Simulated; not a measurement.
# F8Co4H4, PBE: a self-consistent calculation at fixed positions

Program: an electronic-structure code (development build), plane waves with its own PAW datasets. The cell is a known structure type with other elements put in, then strained and with its atoms displaced. It was generated, and needn't be a real material.

## Input

Lengths are in Å, energies in eV and positions fractional. Keys for the starting density, mixing and convergence are left out.

```yaml
crystal:
  lattice:
    - [5.233331, -0.02833, 0.159936]
    - [-0.034075, 6.338363, 0.046365]
    - [-1.808184, 0.044541, 4.475244]
  atoms:
    - { symbol: F, position: [0.373181, 0.384722, 0.739377] }
    - { symbol: F, position: [0.12574, 0.883302, 0.259852] }
    - { symbol: F, position: [0.625238, 0.615309, 0.257142] }
    - { symbol: F, position: [0.87384, 0.114518, 0.737965] }
    - { symbol: Co, position: [0.254564, 0.120405, 0.989654] }
    - { symbol: Co, position: [0.243119, 0.622046, 0.00799] }
    - { symbol: Co, position: [0.744864, 0.874232, 0.00927] }
    - { symbol: Co, position: [0.756773, 0.375809, 0.989654] }
    - { symbol: F, position: [0.162747, 0.365097, 0.180814] }
    - { symbol: F, position: [0.340411, 0.863772, 0.821555] }
    - { symbol: F, position: [0.839549, 0.639492, 0.821711] }
    - { symbol: F, position: [0.659376, 0.136269, 0.176776] }
    - { symbol: H, position: [0.209483, 0.374253, 0.386763] }
    - { symbol: H, position: [0.290927, 0.869887, 0.616225] }
    - { symbol: H, position: [0.789905, 0.627637, 0.61948] }
    - { symbol: H, position: [0.710203, 0.128688, 0.387144] }
kpoints:
  mp_grid: { grid: [4, 3, 4], shift: [0.0, 0.0, 0.0] }
magnetization:
  spin_polarized: false
scf:
  occupations: { method: fermi_dirac, width: 0.0284 }
  lower_state_search: "off"
hamiltonian:
  pseudopotentials: { kind: paw }
  xc: pbe
basis:
  ecutwfc: 420
```

## Result

- Free energy: -27017.7549 eV per cell, -1688.6097 eV per atom (its zero depends on the PAW datasets)
- Energy extrapolated to zero smearing: -27017.7112 eV per cell
- Valence electrons: 128
- k-points at the start of the run: 26
- Spin: not polarised

Electrons near each atom are the smooth valence density's integral over a sphere (radii in Å: F 0.96, Co 1.39, H 0.66). The spheres may overlap, only waves up to 11 Å⁻¹ are summed, and the values aren't ionic charges.

| Atom | Electrons |
|---|---|
| F 1 | 6.70 |
| F 2 | 6.70 |
| F 3 | 6.70 |
| F 4 | 6.70 |
| Co 5 | 16.99 |
| Co 6 | 17.08 |
| Co 7 | 17.04 |
| Co 8 | 17.03 |
| F 9 | 6.93 |
| F 10 | 6.94 |
| F 11 | 6.94 |
| F 12 | 6.92 |
| H 13 | 1.10 |
| H 14 | 1.12 |
| H 15 | 1.16 |
| H 16 | 1.05 |

Long-wave Fourier components of the smooth valence density, as its integral over the cell times exp(-iG·r), in electrons:

| h k l | d, Å | Re | Im |
|---|---|---|---|
| 0 1 0 | 6.338 | 0.01 | 0.42 |
| 1 0 0 | 4.912 | 0.23 | -0.09 |
| 0 0 1 | 4.528 | 65.6 | 0.31 |
| 1 0 -1 | 4.113 | 0.13 | 0.06 |
| 1 -1 0 | 3.891 | 2.69 | -0.06 |
| 1 1 0 | 3.874 | 2.54 | 0.12 |
| 0 1 1 | 3.711 | 1.18 | 0.58 |
| 0 1 -1 | 3.658 | -1.19 | 0.27 |
| 1 -1 -1 | 3.479 | -7.37 | -0.30 |
| 1 1 -1 | 3.423 | -7.54 | -0.27 |
| 0 2 0 | 3.169 | 0.67 | 0.10 |
| 1 0 1 | 2.871 | 0.09 | 0.18 |
| 1 -2 0 | 2.668 | 14.9 | -1.25 |
| 1 2 0 | 2.657 | -15.0 | -1.30 |

This state isn't known to be the ground state.
